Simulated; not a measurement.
# W3SnB, r2SCAN: a self-consistent calculation at fixed positions

Program: an electronic-structure code (development build), plane waves with its own PAW datasets. The cell is a known structure type with other elements put in, at an estimated volume. It was generated, and needn't be a real material.

## Input

Lengths are in Å, energies in eV and positions fractional. Keys for the starting density, mixing and convergence are left out.

```yaml
crystal:
  lattice:
    - [4.346699, 0.0, 0.0]
    - [0.0, 4.346699, 0.0]
    - [0.0, 0.0, 4.346699]
  atoms:
    - { symbol: W, position: [0.0, 0.5, 0.5] }
    - { symbol: W, position: [0.5, 0.0, 0.5] }
    - { symbol: W, position: [0.5, 0.5, 0.0] }
    - { symbol: Sn, position: [0.0, 0.0, 0.0] }
    - { symbol: B, position: [0.5, 0.5, 0.5] }
kpoints:
  mp_grid: { grid: [4, 4, 4], shift: [0.0, 0.0, 0.0] }
magnetization:
  spin_polarized: false
scf:
  occupations: { method: fermi_dirac, width: 0.063 }
  lower_state_search: "off"
hamiltonian:
  pseudopotentials: { kind: paw }
  xc: r2scan
basis:
  ecutwfc: 500
```

## Result

- Free energy: -37384.3390 eV per cell, -7476.8678 eV per atom (its zero depends on the PAW datasets)
- Energy extrapolated to zero smearing: -37384.3099 eV per cell
- Valence electrons: 59
- k-points at the start of the run: 10
- Spin: not polarised

Electrons near each atom are the smooth valence density's integral over a sphere (radii in Å: W 1.40, Sn 1.40, B 1.15). The spheres may overlap, only waves up to 11 Å⁻¹ are summed, and the values aren't ionic charges.

| Atom | Electrons |
|---|---|
| W 1 | 12.42 |
| W 2 | 12.42 |
| W 3 | 12.42 |
| Sn 4 | 12.29 |
| B 5 | 3.61 |

Long-wave Fourier components of the smooth valence density, as its integral over the cell times exp(-iG·r), in electrons:

| h k l | d, Å | Re | Im |
|---|---|---|---|
| 0 0 1 | 4.347 | -1.78 | 0.00 |
| 0 1 0 | 4.347 | -1.78 | 0.00 |
| 1 0 0 | 4.347 | -1.78 | 0.00 |
| 0 1 1 | 3.074 | 2.32 | 0.00 |
| 0 1 -1 | 3.074 | 2.32 | 0.00 |
| 1 0 1 | 3.074 | 2.32 | 0.00 |
| 1 0 -1 | 3.074 | 2.32 | 0.00 |
| 1 1 0 | 3.074 | 2.32 | 0.00 |
| 1 -1 0 | 3.074 | 2.32 | 0.00 |
| 1 1 1 | 2.510 | 23.0 | 0.00 |
| 1 1 -1 | 2.510 | 23.0 | 0.00 |
| 1 -1 1 | 2.510 | 23.0 | 0.00 |
| 1 -1 -1 | 2.510 | 23.0 | 0.00 |
| 0 0 2 | 2.173 | 20.2 | 0.00 |

This state isn't known to be the ground state.
